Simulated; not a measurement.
# Bi4Pt6S4Se, PBE: a self-consistent calculation at fixed positions

Program: an electronic-structure code (development build), plane waves with its own PAW datasets. The cell is a crystal's, with a point defect. It was generated, and needn't be a real material.

## Input

Lengths are in Å, energies in eV and positions fractional. Keys for the starting density, mixing and convergence are left out.

```yaml
crystal:
  lattice:
    - [-4.518128, 4.42613, 4.514602]
    - [4.299098, -4.432682, 4.302123]
    - [4.189421, 4.103975, -4.521154]
  atoms:
    - { symbol: Bi, position: [0.493133, 0.97967, 0.478197] }
    - { symbol: Bi, position: [0.006454, 0.020089, 0.018553] }
    - { symbol: Bi, position: [0.003993, 0.479535, 0.495902] }
    - { symbol: Bi, position: [0.484458, 0.498756, 0.995379] }
    - { symbol: Pt, position: [0.245023, 0.526076, 0.289712] }
    - { symbol: Pt, position: [0.738514, 0.945899, 0.19314] }
    - { symbol: Pt, position: [0.284472, 0.252569, 0.536016] }
    - { symbol: Pt, position: [0.200743, 0.749102, 0.970442] }
    - { symbol: Pt, position: [0.537232, 0.281695, 0.253957] }
    - { symbol: Pt, position: [0.9476, 0.211342, 0.737659] }
    - { symbol: S, position: [0.946409, 0.496965, 0.985626] }
    - { symbol: S, position: [0.003475, 0.947802, 0.510705] }
    - { symbol: S, position: [0.55093, 0.546539, 0.552617] }
    - { symbol: S, position: [0.508176, 0.00787, 0.944392] }
    - { symbol: Se, position: [0.849399, 0.733857, 0.563819] }
kpoints:
  mp_grid: { grid: [3, 3, 3], shift: [0.0, 0.5, 0.5] }
magnetization:
  spin_polarized: false
scf:
  occupations: { method: methfessel_paxton, width: 0.2102 }
  lower_state_search: "off"
hamiltonian:
  pseudopotentials: { kind: paw }
  xc: pbe
total_charge: -2
basis:
  ecutwfc: 420
```

## Result

- Free energy: -133772.2327 eV per cell, -8918.1488 eV per atom (its zero depends on the PAW datasets)
- Energy extrapolated to zero smearing: -133772.2342 eV per cell
- Valence electrons: 210
- k-points at the start of the run: 14
- Spin: not polarised

Electrons near each atom are the smooth valence density's integral over a sphere (radii in Å: Bi 1.40, Pt 1.40, S 1.32, Se 1.40). The spheres may overlap, only waves up to 11 Å⁻¹ are summed, and the values aren't ionic charges.

| Atom | Electrons |
|---|---|
| Bi 1 | 12.85 |
| Bi 2 | 12.91 |
| Bi 3 | 12.96 |
| Bi 4 | 12.89 |
| Pt 5 | 17.10 |
| Pt 6 | 17.09 |
| Pt 7 | 17.11 |
| Pt 8 | 17.08 |
| Pt 9 | 17.15 |
| Pt 10 | 17.17 |
| S 11 | 5.57 |
| S 12 | 6.03 |
| S 13 | 5.76 |
| S 14 | 5.44 |
| Se 15 | 15.97 |

Long-wave Fourier components of the smooth valence density, as its integral over the cell times exp(-iG·r), in electrons:

| h k l | d, Å | Re | Im |
|---|---|---|---|
| 1 0 -1 | 6.263 | -0.50 | -33.4 |
| 1 -1 0 | 6.247 | 10.4 | 15.2 |
| 0 1 -1 | 6.134 | 7.99 | 11.5 |
| 1 0 0 | 6.107 | 8.69 | -9.44 |
| 0 1 0 | 5.953 | -1.95 | -7.71 |
| 0 0 1 | 5.782 | -12.9 | -16.9 |
| 1 1 -1 | 4.404 | 15.5 | -1.52 |
| 1 -1 1 | 4.255 | -2.80 | 10.1 |
| 1 -1 -1 | 4.231 | -9.36 | 3.20 |
| 2 0 -1 | 3.659 | 21.8 | -36.3 |
| 2 -1 -1 | 3.635 | -25.1 | 22.3 |
| 2 -1 0 | 3.612 | -1.54 | 28.0 |
| 1 1 -2 | 3.569 | -19.5 | -25.6 |
| 1 -2 1 | 3.560 | 2.04 | -22.1 |

This state isn't known to be the ground state.
